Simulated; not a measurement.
# O18Pb6Te3Mg3, a composed functional: a self-consistent calculation at fixed positions

Program: an electronic-structure code (development build), plane waves with its own PAW datasets. The cell is a slab in vacuum. It was generated, and needn't be a real material.

## Input

Lengths are in Å, energies in eV and positions fractional. Keys for the starting density, mixing and convergence are left out.

```yaml
crystal:
  lattice:
    - [5.574929, 0.0, 0.0]
    - [2.961302, -4.817595, 0.0]
    - [0.0, 0.0, 29.60710639]
  atoms:
    - { symbol: O, position: [0.29954, 0.776195, 0.29471108] }
    - { symbol: O, position: [0.664125, 0.097567, 0.43813502] }
    - { symbol: O, position: [0.975962, 0.476719, 0.60201971] }
    - { symbol: O, position: [0.791499, 0.309166, 0.29338747] }
    - { symbol: O, position: [0.141377, 0.659949, 0.44514375] }
    - { symbol: O, position: [0.453903, 0.976143, 0.5967561] }
    - { symbol: O, position: [0.930937, 0.463907, 0.36706687] }
    - { symbol: O, position: [0.26889, 0.812557, 0.51337106] }
    - { symbol: O, position: [0.58678, 0.171127, 0.6717] }
    - { symbol: O, position: [0.457884, 0.969053, 0.36279275] }
    - { symbol: O, position: [0.782426, 0.291526, 0.51968671] }
    - { symbol: O, position: [0.19407, 0.594124, 0.68015142] }
    - { symbol: O, position: [0.514222, 0.463142, 0.37362325] }
    - { symbol: O, position: [0.840227, 0.766184, 0.52102917] }
    - { symbol: O, position: [0.166678, 0.125431, 0.67489209] }
    - { symbol: O, position: [0.727689, 0.835414, 0.28976017] }
    - { symbol: O, position: [0.122492, 0.126887, 0.44307308] }
    - { symbol: O, position: [0.456801, 0.433838, 0.59841297] }
    - { symbol: Pb, position: [0.285186, 0.271744, 0.28709324] }
    - { symbol: Pb, position: [0.638003, 0.63989, 0.44286747] }
    - { symbol: Pb, position: [0.969479, 0.952046, 0.59375591] }
    - { symbol: Pb, position: [0.000228, 0.967549, 0.3684573] }
    - { symbol: Pb, position: [0.316223, 0.289939, 0.51938429] }
    - { symbol: Pb, position: [0.645722, 0.624947, 0.67400197] }
    - { symbol: Te, position: [0.654989, 0.640687, 0.31875628] }
    - { symbol: Te, position: [0.953533, 0.992562, 0.48488554] }
    - { symbol: Te, position: [0.322985, 0.284887, 0.64127404] }
    - { symbol: Mg, position: [0.299448, 0.261619, 0.41485486] }
    - { symbol: Mg, position: [0.615424, 0.597507, 0.56327769] }
    - { symbol: Mg, position: [0.963529, 0.989241, 0.71290676] }
kpoints:
  mp_grid: { grid: [4, 4, 1], shift: [0.0, 0.0, 0.0] }
magnetization:
  spin_polarized: false
scf:
  occupations: { method: fermi_dirac }
  lower_state_search: "off"
hamiltonian:
  pseudopotentials: { kind: paw }
  xc: { exchange: r2scan, correlation: pbesol }
efield:
  axis: 3
  dipole_correction: true
basis:
  ecutwfc: 500
```

## Result

- Free energy: -108655.6125 eV per cell, -3621.8538 eV per atom (its zero depends on the PAW datasets)
- Energy extrapolated to zero smearing: -108655.4923 eV per cell
- Valence electrons: 270
- k-points at the start of the run: 10
- Spin: not polarised

Electrons near each atom are the smooth valence density's integral over a sphere (radii in Å: O 0.95, Pb 1.40, Te 1.40, Mg 1.40). The spheres may overlap, only waves up to 11 Å⁻¹ are summed, and the values aren't ionic charges.

| Atom | Electrons |
|---|---|
| O 1 | 5.75 |
| O 2 | 5.80 |
| O 3 | 5.73 |
| O 4 | 5.81 |
| O 5 | 5.77 |
| O 6 | 5.76 |
| O 7 | 5.74 |
| O 8 | 5.97 |
| O 9 | 6.24 |
| O 10 | 5.73 |
| O 11 | 5.94 |
| O 12 | 5.81 |
| O 13 | 5.57 |
| O 14 | 5.73 |
| O 15 | 5.87 |
| O 16 | 6.07 |
| O 17 | 5.89 |
| O 18 | 5.88 |
| Pb 19 | 11.71 |
| Pb 20 | 11.81 |
| Pb 21 | 11.79 |
| Pb 22 | 11.75 |
| Pb 23 | 11.79 |
| Pb 24 | 11.77 |
| Te 25 | 16.31 |
| Te 26 | 15.93 |
| Te 27 | 16.66 |
| Mg 28 | 10.26 |
| Mg 29 | 9.75 |
| Mg 30 | 8.98 |

Long-wave Fourier components of the smooth valence density, as its integral over the cell times exp(-iG·r), in electrons:

| h k l | d, Å | Re | Im |
|---|---|---|---|
| 0 0 1 | 29.607 | -184 | -10.5 |
| 0 0 2 | 14.804 | 21.2 | 2.00 |
| 0 0 3 | 9.869 | 56.5 | 10.7 |
| 0 0 4 | 7.402 | -16.9 | -2.48 |
| 0 0 5 | 5.921 | -36.4 | -18.0 |
| 0 0 6 | 4.934 | 25.4 | 19.6 |
| 1 1 0 | 4.900 | 1.11 | -6.20 |
| 1 1 1 | 4.835 | -21.0 | 8.69 |
| 1 1 -1 | 4.835 | 12.3 | -6.71 |
| 0 1 0 | 4.818 | 4.67 | -5.93 |
| 0 1 1 | 4.755 | 2.42 | 7.12 |
| 0 1 -1 | 4.755 | -12.1 | 1.33 |
| 1 0 0 | 4.749 | -4.17 | -0.62 |
| 1 0 1 | 4.689 | 7.91 | 6.23 |

This state isn't known to be the ground state.
